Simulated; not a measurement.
# Lu2Cl2O4H4Br, PBE: a self-consistent calculation at fixed positions

Program: an electronic-structure code (development build), plane waves with its own PAW datasets. The cell is a crystal's, with a point defect. It was generated, and needn't be a real material.

## Input

Lengths are in Å, energies in eV and positions fractional. Keys for the starting density, mixing and convergence are left out.

```yaml
crystal:
  lattice:
    - [6.708188, 0.068543, 0.198791]
    - [0.038942, 3.799403, -0.031669]
    - [-1.625814, -0.075757, 6.683384]
  atoms:
    - { symbol: Lu, position: [0.272009, 0.251867, 0.090319] }
    - { symbol: Lu, position: [0.751237, 0.748807, 0.904612] }
    - { symbol: Cl, position: [0.236441, 0.752738, 0.404321] }
    - { symbol: Cl, position: [0.757789, 0.270857, 0.564182] }
    - { symbol: O, position: [0.10427, 0.73353, 0.905178] }
    - { symbol: O, position: [0.892827, 0.244034, 0.075554] }
    - { symbol: H, position: [0.124546, 0.742178, 0.760732] }
    - { symbol: H, position: [0.871508, 0.256941, 0.241855] }
    - { symbol: O, position: [0.548178, 0.736152, 0.162244] }
    - { symbol: O, position: [0.457039, 0.239611, 0.823411] }
    - { symbol: H, position: [0.652728, 0.764171, 0.303123] }
    - { symbol: H, position: [0.335459, 0.249598, 0.678991] }
    - { symbol: Br, position: [0.147468, 0.133584, 0.617993] }
kpoints:
  mp_grid: { grid: [3, 5, 3], shift: [0.5, 0.5, 0.0] }
magnetization:
  spin_polarized: false
scf:
  occupations: { method: fermi_dirac, width: 0.0239 }
  lower_state_search: "off"
hamiltonian:
  pseudopotentials: { kind: paw }
  xc: pbe
basis:
  ecutwfc: 420
```

## Result

- Free energy: -36744.8559 eV per cell, -2826.5274 eV per atom (its zero depends on the PAW datasets)
- Energy extrapolated to zero smearing: -36744.8493 eV per cell
- Valence electrons: 99
- k-points at the start of the run: 23
- Spin: not polarised

Electrons near each atom are the smooth valence density's integral over a sphere (radii in Å: Lu 1.40, Cl 1.28, O 0.95, H 0.66, Br 1.40). The spheres may overlap, only waves up to 11 Å⁻¹ are summed, and the values aren't ionic charges.

| Atom | Electrons |
|---|---|
| Lu 1 | 22.63 |
| Lu 2 | 22.66 |
| Cl 3 | 6.36 |
| Cl 4 | 6.23 |
| O 5 | 5.81 |
| O 6 | 5.69 |
| H 7 | 0.96 |
| H 8 | 0.64 |
| O 9 | 5.70 |
| O 10 | 5.69 |
| H 11 | 0.81 |
| H 12 | 1.05 |
| Br 13 | 6.75 |

Long-wave Fourier components of the smooth valence density, as its integral over the cell times exp(-iG·r), in electrons:

| h k l | d, Å | Re | Im |
|---|---|---|---|
| 0 0 1 | 6.728 | 37.6 | 4.38 |
| 1 0 0 | 6.564 | -0.48 | -4.14 |
| 1 0 -1 | 5.277 | 14.9 | -1.06 |
| 1 0 1 | 4.276 | -18.7 | 5.94 |
| 0 1 0 | 3.798 | 1.26 | -3.10 |
| 0 0 2 | 3.364 | 16.5 | -2.09 |
| 0 1 -1 | 3.333 | 9.03 | 0.54 |
| 1 1 0 | 3.311 | -25.8 | -0.64 |
| 0 1 1 | 3.283 | -12.6 | 3.56 |
| 1 0 -2 | 3.283 | 29.6 | -0.53 |
| 2 0 0 | 3.282 | -34.1 | 1.38 |
| 1 -1 0 | 3.265 | 27.9 | -3.45 |
| 2 0 -1 | 3.225 | -20.2 | 7.02 |
| 1 1 -1 | 3.123 | -22.1 | 6.74 |

This state isn't known to be the ground state.
